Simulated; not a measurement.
# CsHgN3O6, LDA with spin-orbit coupling: a self-consistent calculation at fixed positions

Program: an electronic-structure code (development build), plane waves with its own PAW datasets. The cell matches entry 1010350 of the Crystallography Open Database, at 0.974 times its volume per atom.

## Input

Lengths are in Å, energies in eV and positions fractional. Keys for the starting density, mixing and convergence are left out.

```yaml
crystal:
  lattice:
    - [5.426512, 0.0, 0.0]
    - [0.0, 5.426512, 0.0]
    - [0.0, 0.0, 5.426512]
  atoms:
    - { symbol: Cs, position: [0.0, 0.0, 0.0] }
    - { symbol: Hg, position: [0.5, 0.5, 0.5] }
    - { symbol: "N", position: [0.0, 0.5, 0.5] }
    - { symbol: "N", position: [0.5, 0.0, 0.5] }
    - { symbol: "N", position: [0.5, 0.5, 0.0] }
    - { symbol: O, position: [0.0, 0.24, 0.5] }
    - { symbol: O, position: [0.0, 0.76, 0.5] }
    - { symbol: O, position: [0.5, 0.0, 0.24] }
    - { symbol: O, position: [0.5, 0.0, 0.76] }
    - { symbol: O, position: [0.24, 0.5, 0.0] }
    - { symbol: O, position: [0.76, 0.5, 0.0] }
kpoints:
  mp_grid: { grid: [4, 4, 4], shift: [0.5, 0.5, 0.5] }
magnetization:
  noncollinear: true
  spin_orbit: true
scf:
  occupations: { method: fermi_dirac }
hamiltonian:
  pseudopotentials: { kind: paw_fr }
  xc: lda
basis:
  ecutwfc: 420
```

## Result

- Free energy: -23499.5088 eV per cell, -2136.3190 eV per atom (its zero depends on the PAW datasets)
- Energy extrapolated to zero smearing: -23499.2622 eV per cell
- Valence electrons: 80
- k-points at the start of the run: 4
- Spin: spinor wavefunctions, with every site's spin moment under 0.01 μB

Electrons near each atom are the smooth valence density's integral over a sphere (radii in Å: Cs 1.40, Hg 1.40, N 1.02, O 0.95). The spheres may overlap, only waves up to 11 Å⁻¹ are summed, and the values aren't ionic charges.

| Atom | Electrons |
|---|---|
| Cs 1 | 6.70 |
| Hg 2 | 18.48 |
| N 3 | 5.00 |
| N 4 | 5.00 |
| N 5 | 5.00 |
| O 6 | 5.51 |
| O 7 | 5.51 |
| O 8 | 5.51 |
| O 9 | 5.51 |
| O 10 | 5.51 |
| O 11 | 5.51 |

Long-wave Fourier components of the smooth valence density, as its integral over the cell times exp(-iG·r), in electrons:

| h k l | d, Å | Re | Im |
|---|---|---|---|
| 0 0 1 | 5.426 | -14.4 | 0.00 |
| 0 1 0 | 5.426 | -14.4 | 0.00 |
| 1 0 0 | 5.426 | -14.4 | 0.00 |
| 0 1 1 | 3.837 | 5.85 | 0.00 |
| 0 1 -1 | 3.837 | 5.85 | 0.00 |
| 1 0 1 | 3.837 | 5.85 | 0.00 |
| 1 0 -1 | 3.837 | 5.85 | 0.00 |
| 1 1 0 | 3.837 | 5.85 | 0.00 |
| 1 -1 0 | 3.837 | 5.85 | 0.00 |
| 1 1 1 | 3.133 | -1.86 | 0.00 |
| 1 1 -1 | 3.133 | -1.86 | 0.00 |
| 1 -1 1 | 3.133 | -1.86 | 0.00 |
| 1 -1 -1 | 3.133 | -1.86 | 0.00 |
| 0 0 2 | 2.713 | 29.9 | 0.00 |

A later search on this cell and these settings reached a lower state, so the state above isn't the ground state.
